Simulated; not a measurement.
# Cr4Se4, a composed functional: a self-consistent calculation at fixed positions

Program: an electronic-structure code (development build), plane waves with its own PAW datasets. The cell is a known structure type with other elements put in, at an estimated volume. It was generated, and needn't be a real material.

## Input

Lengths are in Å, energies in eV and positions fractional. Keys for the starting density, mixing and convergence are left out.

```yaml
crystal:
  lattice:
    - [3.60732073, 0.0, 0.0]
    - [-1.80366037, 3.12403436, 0.0]
    - [0.0, 0.0, 15.34605517]
  atoms:
    - { symbol: Cr, position: [0.33333, 0.66667, 0.177] }
    - { symbol: Cr, position: [0.66666, 0.33333, 0.677] }
    - { symbol: Cr, position: [0.33333, 0.66667, 0.323] }
    - { symbol: Cr, position: [0.66667, 0.33334, 0.823] }
    - { symbol: Se, position: [0.33333, 0.66667, 0.6] }
    - { symbol: Se, position: [0.66666, 0.33333, 0.1] }
    - { symbol: Se, position: [0.33333, 0.66667, 0.9] }
    - { symbol: Se, position: [0.66667, 0.33334, 0.4] }
kpoints:
  mp_grid: { grid: [6, 6, 2], shift: [0.0, 0.0, 0.5] }
magnetization:
  spin_polarized: false
scf:
  occupations: { method: fermi_dirac }
  lower_state_search: "off"
hamiltonian:
  pseudopotentials: { kind: paw }
  xc: { exchange: { b88: 0.7, pbe: 0.3 }, correlation: vwn5 }
basis:
  ecutwfc: 420
```

## Result

- Free energy: -35692.7368 eV per cell, -4461.5921 eV per atom (its zero depends on the PAW datasets)
- Energy extrapolated to zero smearing: -35692.5372 eV per cell
- Valence electrons: 120
- k-points at the start of the run: 7
- Spin: not polarised

Electrons near each atom are the smooth valence density's integral over a sphere (radii in Å: Cr 1.40, Se 1.40). The spheres may overlap, only waves up to 11 Å⁻¹ are summed, and the values aren't ionic charges.

| Atom | Electrons |
|---|---|
| Cr 1 | 13.50 |
| Cr 2 | 13.50 |
| Cr 3 | 13.50 |
| Cr 4 | 13.50 |
| Se 5 | 15.19 |
| Se 6 | 15.19 |
| Se 7 | 15.19 |
| Se 8 | 15.19 |

Long-wave Fourier components of the smooth valence density, as its integral over the cell times exp(-iG·r), in electrons:

| h k l | d, Å | Re | Im |
|---|---|---|---|
| 0 0 2 | 7.673 | -13.2 | 0.00 |
| 0 0 4 | 3.837 | -51.4 | 0.00 |
| 0 1 0 | 3.124 | -41.8 | 0.00 |
| 1 0 0 | 3.124 | -41.8 | 0.00 |
| 1 -1 0 | 3.124 | -41.8 | 0.00 |
| 0 1 1 | 3.061 | 7.08 | 0.00 |
| 0 1 -1 | 3.061 | -7.08 | 0.00 |
| 1 0 1 | 3.061 | -7.08 | 0.00 |
| 1 0 -1 | 3.061 | 7.08 | 0.00 |
| 1 -1 1 | 3.061 | 7.08 | 0.00 |
| 1 -1 -1 | 3.061 | -7.08 | 0.00 |
| 0 1 2 | 2.893 | 4.68 | 0.00 |
| 0 1 -2 | 2.893 | 4.68 | 0.00 |
| 1 0 2 | 2.893 | 4.68 | 0.00 |

This state isn't known to be the ground state.
